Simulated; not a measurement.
# SrNiO3, r2SCAN: a self-consistent calculation at fixed positions

Program: an electronic-structure code (development build), plane waves with its own PAW datasets. The cell is a known structure type with other elements put in, at an estimated volume. It was generated, and needn't be a real material.

## Input

Lengths are in Å, energies in eV and positions fractional. Keys for the starting density, mixing and convergence are left out.

```yaml
crystal:
  lattice:
    - [3.85876806, 0.0, 0.0]
    - [0.0, 3.85876806, 0.0]
    - [0.0, 0.0, 3.8763267]
  atoms:
    - { symbol: Sr, position: [0.0, 0.0, 0.0] }
    - { symbol: Ni, position: [0.5, 0.5, 0.49] }
    - { symbol: O, position: [0.5, 0.5, 0.019] }
    - { symbol: O, position: [0.5, 0.0, 0.517] }
    - { symbol: O, position: [0.0, 0.5, 0.517] }
kpoints:
  mp_grid: { grid: [5, 5, 5], shift: [0.0, 0.0, 0.0] }
magnetization:
  spin_polarized: false
scf:
  occupations: { method: cold, width: 0.0978 }
  lower_state_search: "off"
hamiltonian:
  pseudopotentials: { kind: paw }
  xc: r2scan
basis:
  ecutwfc: 500
```

## Result

- Free energy: -11106.8770 eV per cell, -2221.3754 eV per atom (its zero depends on the PAW datasets)
- Energy extrapolated to zero smearing: -11106.8783 eV per cell
- Valence electrons: 46
- k-points at the start of the run: 18
- Spin: not polarised

Electrons near each atom are the smooth valence density's integral over a sphere (radii in Å: Sr 1.40, Ni 1.38, O 0.95). The spheres may overlap, only waves up to 11 Å⁻¹ are summed, and the values aren't ionic charges.

| Atom | Electrons |
|---|---|
| Sr 1 | 7.98 |
| Ni 2 | 18.46 |
| O 3 | 5.65 |
| O 4 | 5.63 |
| O 5 | 5.63 |

Long-wave Fourier components of the smooth valence density, as its integral over the cell times exp(-iG·r), in electrons:

| h k l | d, Å | Re | Im |
|---|---|---|---|
| 0 0 1 | 3.876 | -13.8 | -0.45 |
| 0 1 0 | 3.859 | -13.8 | 0.00 |
| 1 0 0 | 3.859 | -13.8 | 0.00 |
| 0 1 1 | 2.735 | 12.6 | 1.33 |
| 0 1 -1 | 2.735 | 12.6 | -1.33 |
| 1 0 1 | 2.735 | 12.6 | 1.33 |
| 1 0 -1 | 2.735 | 12.6 | -1.33 |
| 1 1 0 | 2.729 | 12.6 | 0.00 |
| 1 -1 0 | 2.729 | 12.6 | 0.00 |
| 1 1 1 | 2.231 | 1.95 | -1.90 |
| 1 1 -1 | 2.231 | 1.95 | 1.90 |
| 1 -1 1 | 2.231 | 1.95 | -1.90 |
| 1 -1 -1 | 2.231 | 1.95 | 1.90 |
| 0 0 2 | 1.938 | 20.6 | -0.62 |

This state isn't known to be the ground state.
